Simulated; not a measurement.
# Y3Ag3Mg3, PBE: a self-consistent calculation at fixed positions

Program: an electronic-structure code (development build), plane waves with its own PAW datasets. The cell is strained, with displaced atoms. It was generated, and needn't be a real material.

## Input

Lengths are in Å, energies in eV and positions fractional. Keys for the starting density, mixing and convergence are left out.

```yaml
crystal:
  lattice:
    - [3.920015, 6.944419, 0.148649]
    - [-3.795664, 6.872625, -0.025982]
    - [0.094325, 0.038254, 4.088817]
  atoms:
    - { symbol: "Y", position: [0.586862, 0.399784, 0.509659] }
    - { symbol: "Y", position: [0.353741, 0.019957, 0.437182] }
    - { symbol: "Y", position: [0.024718, 0.595856, 0.477459] }
    - { symbol: Ag, position: [0.346069, 0.343779, 0.976114] }
    - { symbol: Ag, position: [0.654727, 0.676965, 0.034121] }
    - { symbol: Ag, position: [0.006982, 0.007346, 0.559894] }
    - { symbol: Mg, position: [0.207922, 0.794619, 0.017186] }
    - { symbol: Mg, position: [0.758852, 0.961672, 0.010524] }
    - { symbol: Mg, position: [0.018783, 0.204953, 0.011217] }
kpoints:
  mp_grid: { grid: [3, 3, 5], shift: [0.0, 0.5, 0.0] }
magnetization:
  spin_polarized: false
scf:
  occupations: { method: fermi_dirac }
  lower_state_search: "off"
hamiltonian:
  pseudopotentials: { kind: paw }
  xc: pbe
basis:
  ecutwfc: 420
```

## Result

- Free energy: -40090.2422 eV per cell, -4454.4714 eV per atom (its zero depends on the PAW datasets)
- Energy extrapolated to zero smearing: -40090.1204 eV per cell
- Valence electrons: 120
- k-points at the start of the run: 23
- Spin: not polarised

Electrons near each atom are the smooth valence density's integral over a sphere (radii in Å: Y 1.40, Ag 1.40, Mg 1.40). The spheres may overlap, only waves up to 11 Å⁻¹ are summed, and the values aren't ionic charges.

| Atom | Electrons |
|---|---|
| Y 1 | 8.74 |
| Y 2 | 8.85 |
| Y 3 | 8.77 |
| Ag 4 | 18.14 |
| Ag 5 | 18.06 |
| Ag 6 | 18.33 |
| Mg 7 | 9.14 |
| Mg 8 | 8.95 |
| Mg 9 | 9.14 |

Long-wave Fourier components of the smooth valence density, as its integral over the cell times exp(-iG·r), in electrons:

| h k l | d, Å | Re | Im |
|---|---|---|---|
| 1 1 0 | 6.907 | 7.37 | -0.21 |
| 1 0 0 | 6.783 | 5.33 | -5.51 |
| 0 1 0 | 6.681 | 8.11 | 1.19 |
| 0 0 1 | 4.085 | 19.4 | -0.64 |
| 2 1 0 | 3.984 | 27.3 | -5.60 |
| 1 2 0 | 3.923 | 26.8 | -9.83 |
| 1 -1 0 | 3.854 | 35.8 | -2.23 |
| 1 0 1 | 3.577 | -14.3 | 7.34 |
| 1 1 1 | 3.544 | -20.4 | 9.06 |
| 0 1 -1 | 3.534 | -16.4 | 1.53 |
| 1 1 -1 | 3.489 | -9.76 | -6.31 |
| 2 2 0 | 3.453 | -4.21 | -4.55 |
| 0 1 1 | 3.438 | -5.30 | 6.53 |
| 1 0 -1 | 3.427 | -17.6 | -3.01 |

This state isn't known to be the ground state.
